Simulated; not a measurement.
# Bi4Pr2Au2, PBE: a self-consistent calculation at fixed positions

Program: an electronic-structure code (development build), plane waves with its own PAW datasets. The cell matches entry 1561801 of the Crystallography Open Database, at 1.016 times its volume per atom.

## Input

Lengths are in Å, energies in eV and positions fractional. Keys for the starting density, mixing and convergence are left out.

```yaml
crystal:
  lattice:
    - [4.645749, 0.0, 0.0]
    - [0.0, 4.645749, 0.0]
    - [0.0, 0.0, 9.91608]
  atoms:
    - { symbol: Bi, position: [0.25, 0.25, 0.81824] }
    - { symbol: Bi, position: [0.75, 0.75, 0.18176] }
    - { symbol: Pr, position: [0.75, 0.75, 0.7625] }
    - { symbol: Pr, position: [0.25, 0.25, 0.2375] }
    - { symbol: Bi, position: [0.75, 0.25, 0.5] }
    - { symbol: Bi, position: [0.25, 0.75, 0.5] }
    - { symbol: Au, position: [0.75, 0.25, 0.0] }
    - { symbol: Au, position: [0.25, 0.75, 0.0] }
kpoints:
  mp_grid: { grid: [4, 4, 2], shift: [0.5, 0.5, 0.5] }
magnetization:
  spin_polarized: false
scf:
  occupations: { method: fermi_dirac }
  lower_state_search: "off"
hamiltonian:
  pseudopotentials: { kind: paw }
  xc: pbe
basis:
  ecutwfc: 420
```

## Result

- Free energy: -89757.6846 eV per cell, -11219.7106 eV per atom (its zero depends on the PAW datasets)
- Energy extrapolated to zero smearing: -89757.2557 eV per cell
- Valence electrons: 124
- k-points at the start of the run: 3
- Spin: not polarised

Electrons near each atom are the smooth valence density's integral over a sphere (radii in Å: Bi 1.40, Pr 1.40, Au 1.40). The spheres may overlap, only waves up to 11 Å⁻¹ are summed, and the values aren't ionic charges.

| Atom | Electrons |
|---|---|
| Bi 1 | 12.92 |
| Bi 2 | 12.92 |
| Pr 3 | 10.40 |
| Pr 4 | 10.40 |
| Bi 5 | 12.86 |
| Bi 6 | 12.86 |
| Au 7 | 17.87 |
| Au 8 | 17.87 |

Long-wave Fourier components of the smooth valence density, as its integral over the cell times exp(-iG·r), in electrons:

| h k l | d, Å | Re | Im |
|---|---|---|---|
| 0 0 1 | 9.916 | 21.7 | 0.00 |
| 0 0 2 | 4.958 | 21.4 | 0.00 |
| 0 1 1 | 4.207 | 2.98 | 0.00 |
| 0 1 -1 | 4.207 | -2.98 | 0.00 |
| 1 0 1 | 4.207 | 2.98 | 0.00 |
| 1 0 -1 | 4.207 | -2.98 | 0.00 |
| 0 1 2 | 3.390 | 11.4 | 0.00 |
| 0 1 -2 | 3.390 | -11.4 | 0.00 |
| 1 0 2 | 3.390 | 11.4 | 0.00 |
| 1 0 -2 | 3.390 | -11.4 | 0.00 |
| 0 0 3 | 3.305 | -11.7 | 0.00 |
| 1 1 0 | 3.285 | 12.8 | 0.00 |
| 1 -1 0 | 3.285 | -12.8 | 0.00 |
| 1 1 1 | 3.118 | 0.05 | 0.00 |

This state isn't known to be the ground state.
